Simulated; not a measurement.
# Mg2H4, a composed functional: a self-consistent calculation at fixed positions

Program: an electronic-structure code (development build), plane waves with its own PAW datasets. The cell is strained, with displaced atoms. It was generated, and needn't be a real material.

## Input

Lengths are in Å, energies in eV and positions fractional. Keys for the starting density, mixing and convergence are left out.

```yaml
crystal:
  lattice:
    - [4.654519, 0.001523, -0.001926]
    - [0.001523, 4.66414, -0.005289]
    - [-0.001275, -0.003502, 3.086789]
  atoms:
    - { symbol: Mg, position: [0.017058, 0.954114, 0.04028] }
    - { symbol: Mg, position: [0.487712, 0.509945, 0.420677] }
    - { symbol: H, position: [0.293537, 0.271308, 0.032084] }
    - { symbol: H, position: [0.219769, 0.801418, 0.512046] }
    - { symbol: H, position: [0.752889, 0.71081, 0.909409] }
    - { symbol: H, position: [0.840388, 0.160032, 0.467351] }
kpoints:
  mp_grid: { grid: [4, 4, 6], shift: [0.5, 0.5, 0.0] }
magnetization:
  spin_polarized: false
scf:
  occupations: { method: gaussian, width: 0.1988 }
  lower_state_search: "off"
hamiltonian:
  pseudopotentials: { kind: paw }
  xc: { exchange: r2scan, correlation: pbesol }
basis:
  ecutwfc: 500
```

## Result

- Free energy: -3922.5889 eV per cell, -653.7648 eV per atom (its zero depends on the PAW datasets)
- Energy extrapolated to zero smearing: -3922.5889 eV per cell
- Valence electrons: 24
- k-points at the start of the run: 48
- Spin: not polarised

Electrons near each atom are the smooth valence density's integral over a sphere (radii in Å: Mg 1.40, H 0.66). The spheres may overlap, only waves up to 11 Å⁻¹ are summed, and the values aren't ionic charges.

| Atom | Electrons |
|---|---|
| Mg 1 | 9.12 |
| Mg 2 | 8.83 |
| H 3 | 0.69 |
| H 4 | 0.72 |
| H 5 | 0.70 |
| H 6 | 0.68 |

Long-wave Fourier components of the smooth valence density, as its integral over the cell times exp(-iG·r), in electrons:

| h k l | d, Å | Re | Im |
|---|---|---|---|
| 0 1 0 | 4.664 | 0.18 | 2.90 |
| 1 0 0 | 4.654 | 0.48 | -1.58 |
| 1 1 0 | 3.296 | 14.6 | 1.50 |
| 1 -1 0 | 3.294 | 14.5 | -1.73 |
| 0 0 1 | 3.087 | 0.52 | -5.08 |
| 0 1 -1 | 2.577 | 11.1 | -0.18 |
| 1 0 -1 | 2.574 | 12.2 | -1.60 |
| 1 0 1 | 2.571 | 10.6 | 1.33 |
| 0 1 1 | 2.571 | 11.0 | 2.65 |
| 0 2 0 | 2.332 | 9.60 | 2.33 |
| 2 0 0 | 2.327 | 10.4 | 0.35 |
| 1 1 -1 | 2.255 | -2.33 | 6.03 |
| 1 -1 1 | 2.253 | 2.12 | -7.73 |
| 1 -1 -1 | 2.251 | 2.07 | 0.62 |

This state isn't known to be the ground state.
